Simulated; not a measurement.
# F12Ba2Pb2, LDA: a self-consistent calculation at fixed positions

Program: an electronic-structure code (development build), plane waves with its own PAW datasets. The cell is strained, with displaced atoms. It was generated, and needn't be a real material.

## Input

Lengths are in Å, energies in eV and positions fractional. Keys for the starting density, mixing and convergence are left out.

```yaml
crystal:
  lattice:
    - [5.62663, 0.688992, -4.935775]
    - [-0.615873, 4.981051, -0.037128]
    - [4.468142, -0.720454, 4.9742]
  atoms:
    - { symbol: F, position: [0.198522, 0.238711, 0.062913] }
    - { symbol: F, position: [0.710507, 0.220403, 0.577995] }
    - { symbol: F, position: [0.304619, 0.266853, 0.547932] }
    - { symbol: F, position: [0.809798, 0.299057, 0.038319] }
    - { symbol: F, position: [0.990063, 0.861499, 0.264609] }
    - { symbol: F, position: [0.493228, 0.816825, 0.761088] }
    - { symbol: F, position: [0.299665, 0.744837, 0.426022] }
    - { symbol: F, position: [0.803597, 0.748263, 0.930946] }
    - { symbol: F, position: [0.958132, 0.148925, 0.744965] }
    - { symbol: F, position: [0.516855, 0.099346, 0.233015] }
    - { symbol: F, position: [0.215689, 0.73859, 0.92696] }
    - { symbol: F, position: [0.712289, 0.758864, 0.43443] }
    - { symbol: Ba, position: [0.005832, 0.494956, 0.505845] }
    - { symbol: Ba, position: [0.466834, 0.488597, 0.994634] }
    - { symbol: Pb, position: [0.984715, 0.015064, 0.0187] }
    - { symbol: Pb, position: [0.509858, 0.974189, 0.482729] }
kpoints:
  mp_grid: { grid: [3, 4, 3], shift: [0.5, 0.0, 0.0] }
magnetization:
  spin_polarized: false
scf:
  occupations: { method: fermi_dirac, width: 0.1003 }
  lower_state_search: "off"
hamiltonian:
  pseudopotentials: { kind: paw }
  xc: lda
basis:
  ecutwfc: 420
```

## Result

- Free energy: -44294.2123 eV per cell, -2768.3883 eV per atom (its zero depends on the PAW datasets)
- Energy extrapolated to zero smearing: -44294.2123 eV per cell
- Valence electrons: 132
- k-points at the start of the run: 19
- Spin: not polarised

Electrons near each atom are the smooth valence density's integral over a sphere (radii in Å: F 0.96, Ba 1.40, Pb 1.40). The spheres may overlap, only waves up to 11 Å⁻¹ are summed, and the values aren't ionic charges.

| Atom | Electrons |
|---|---|
| F 1 | 6.73 |
| F 2 | 6.71 |
| F 3 | 6.67 |
| F 4 | 6.73 |
| F 5 | 6.72 |
| F 6 | 6.67 |
| F 7 | 6.72 |
| F 8 | 6.72 |
| F 9 | 6.69 |
| F 10 | 6.75 |
| F 11 | 6.68 |
| F 12 | 6.79 |
| Ba 13 | 7.31 |
| Ba 14 | 7.36 |
| Pb 15 | 12.79 |
| Pb 16 | 12.92 |

Long-wave Fourier components of the smooth valence density, as the integral over the cell of the density times exp(-iG·r), in electrons:

| h k l | d, Å | Re | Im |
|---|---|---|---|
| 1 0 0 | 7.516 | 0.61 | 2.55 |
| 0 0 1 | 6.598 | 0.71 | -0.85 |
| 1 0 1 | 4.965 | 18.2 | -0.72 |
| 1 0 -1 | 4.952 | 22.5 | -0.62 |
| 0 1 0 | 4.924 | 22.7 | 2.37 |
| 0 1 -1 | 4.372 | -3.52 | 1.89 |
| 1 1 0 | 4.127 | 0.59 | -0.06 |
| 1 -1 0 | 4.111 | -2.16 | 9.77 |
| 1 1 -1 | 3.783 | 14.4 | -8.13 |
| 1 -1 1 | 3.776 | 10.4 | -3.71 |
| 2 0 0 | 3.758 | 10.0 | 8.65 |
| 0 1 1 | 3.625 | -0.76 | -7.36 |
| 0 0 2 | 3.299 | 32.7 | 3.05 |
| 1 1 1 | 3.271 | 33.7 | 2.05 |

This state isn't known to be the ground state.
